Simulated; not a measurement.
# SrO, PBE: a self-consistent calculation at fixed positions

Program: an electronic-structure code (development build), plane waves with its own PAW datasets. The cell is a known structure type with other elements put in, at an estimated volume, with no exact symmetry. It was generated, and needn't be a real material.

## Input

Lengths are in Å, energies in eV and positions fractional. Keys for the starting density, mixing and convergence are left out.

```yaml
crystal:
  lattice:
    - [-0.00994041, 2.63004223, 2.61498054]
    - [2.63534135, -0.02514761, 2.63018774]
    - [2.6501979, 2.66010497, -0.04000416]
  atoms:
    - { symbol: Sr, position: [0.89684, 0.060171, 0.037707] }
    - { symbol: O, position: [0.522152, 0.418978, 0.460072] }
kpoints:
  mp_grid: { grid: [6, 6, 6], shift: [0.5, 0.0, 0.0] }
magnetization:
  spin_polarized: false
scf:
  occupations: { method: fermi_dirac, width: 0.0206 }
  lower_state_search: "off"
hamiltonian:
  pseudopotentials: { kind: paw }
  xc: pbe
basis:
  ecutwfc: 420
```

## Result

- Free energy: -4114.0491 eV per cell, -2057.0245 eV per atom (its zero depends on the PAW datasets)
- Energy extrapolated to zero smearing: -4114.0491 eV per cell
- Valence electrons: 16
- k-points at the start of the run: 108
- Spin: not polarised

Electrons near each atom are the smooth valence density's integral over a sphere (radii in Å: Sr 1.40, O 0.95). The spheres may overlap, only waves up to 11 Å⁻¹ are summed, and the values aren't ionic charges.

| Atom | Electrons |
|---|---|
| Sr 1 | 8.29 |
| O 2 | 5.65 |

Long-wave Fourier components of the smooth valence density, as its integral over the cell times exp(-iG·r), in electrons:

| h k l | d, Å | Re | Im |
|---|---|---|---|
| 0 0 1 | 3.092 | 0.16 | -2.29 |
| 0 1 0 | 3.069 | 0.41 | -4.05 |
| 1 0 0 | 3.045 | -0.79 | 3.52 |
| 1 1 1 | 3.030 | 0.97 | -2.52 |
| 1 0 1 | 2.657 | 7.90 | 2.08 |
| 0 1 1 | 2.648 | 6.32 | 0.66 |
| 1 1 0 | 2.642 | 7.77 | 2.59 |
| 0 1 -1 | 1.893 | 4.62 | 0.42 |
| 1 0 -1 | 1.879 | 3.73 | 0.43 |
| 1 1 2 | 1.877 | 3.60 | 1.71 |
| 1 -1 0 | 1.874 | 3.15 | -0.01 |
| 1 2 1 | 1.861 | 2.89 | 1.80 |
| 2 1 1 | 1.854 | 3.79 | 2.40 |
| 1 0 2 | 1.612 | -0.80 | -0.50 |

This state isn't known to be the ground state.
